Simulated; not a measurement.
# Cs2NaVCl6, a composed functional +U: a self-consistent calculation at fixed positions

Program: an electronic-structure code (development build), plane waves with its own PAW datasets. The cell is a slab in vacuum. It was generated, and needn't be a real material.

## Input

Lengths are in Å, energies in eV and positions fractional. Keys for the starting density, mixing and convergence are left out.

```yaml
crystal:
  lattice:
    - [7.386681, 0.0, 0.0]
    - [-0.007478, 7.320882, 0.0]
    - [0.0, 0.0, 19.87731347]
  atoms:
    - { symbol: Cs, position: [0.890658, 0.607521, 0.56212618] }
    - { symbol: Cs, position: [0.395925, 0.099384, 0.563781] }
    - { symbol: Na, position: [0.381649, 0.615696, 0.43354542] }
    - { symbol: V, position: [0.889879, 0.1117, 0.43510372] }
    - { symbol: Cl, position: [0.119431, 0.857761, 0.43381753] }
    - { symbol: Cl, position: [0.385642, 0.624414, 0.57237682] }
    - { symbol: Cl, position: [0.650759, 0.363227, 0.42762318] }
    - { symbol: Cl, position: [0.879954, 0.115542, 0.55474952] }
    - { symbol: Cl, position: [0.650975, 0.899159, 0.43752061] }
    - { symbol: Cl, position: [0.11629, 0.330607, 0.43226191] }
kpoints:
  mp_grid: { grid: [3, 3, 1], shift: [0.5, 0.0, 0.0] }
magnetization:
  spin_polarized: false
scf:
  occupations: { method: fermi_dirac }
  lower_state_search: "off"
hamiltonian:
  pseudopotentials: { kind: paw }
  xc: { exchange: pbe, correlation: pbe }
  hubbard: { projectors: atomic, sites: [{ species: V, l: d, u_eff: 1.78 }] }
efield:
  axis: 3
  dipole_correction: true
basis:
  ecutwfc: 420
```

## Result

- Free energy: -22230.0354 eV per cell, -2223.0035 eV per atom (its zero depends on the PAW datasets)
- Energy extrapolated to zero smearing: -22229.9319 eV per cell
- Valence electrons: 82
- k-points at the start of the run: 5
- Spin: not polarised

Electrons near each atom are the smooth valence density's integral over a sphere (radii in Å: Cs 1.40, Na 1.40, V 1.40, Cl 1.28). The spheres may overlap, only waves up to 11 Å⁻¹ are summed, and the values aren't ionic charges.

| Atom | Electrons |
|---|---|
| Cs 1 | 6.68 |
| Cs 2 | 6.68 |
| Na 3 | 8.24 |
| V 4 | 11.88 |
| Cl 5 | 6.21 |
| Cl 6 | 6.19 |
| Cl 7 | 6.19 |
| Cl 8 | 6.22 |
| Cl 9 | 6.22 |
| Cl 10 | 6.22 |

Eigenvalues of the Hubbard occupation matrices (for one spin):

- V 4 3d: 0.21 0.26 0.32 0.43 0.85

Long-wave Fourier components of the smooth valence density, as the integral over the cell of the density times exp(-iG·r), in electrons:

| h k l | d, Å | Re | Im |
|---|---|---|---|
| 0 0 1 | 19.877 | -73.9 | -7.99 |
| 0 0 2 | 9.939 | 52.3 | 14.3 |
| 1 0 0 | 7.387 | 4.43 | 3.88 |
| 0 1 0 | 7.321 | 4.92 | -3.02 |
| 1 0 1 | 6.924 | -2.45 | -6.25 |
| 1 0 -1 | 6.924 | -6.08 | -1.16 |
| 0 1 1 | 6.870 | -7.14 | 1.03 |
| 0 1 -1 | 6.870 | -2.41 | 4.55 |
| 0 0 3 | 6.626 | -23.6 | -17.7 |
| 1 0 2 | 5.929 | 0.80 | 7.47 |
| 1 0 -2 | 5.929 | 6.73 | -1.08 |
| 0 1 2 | 5.894 | 8.19 | 0.88 |
| 0 1 -2 | 5.894 | 0.46 | -5.18 |
| 1 -1 0 | 5.202 | 0.18 | 18.0 |

This state isn't known to be the ground state.
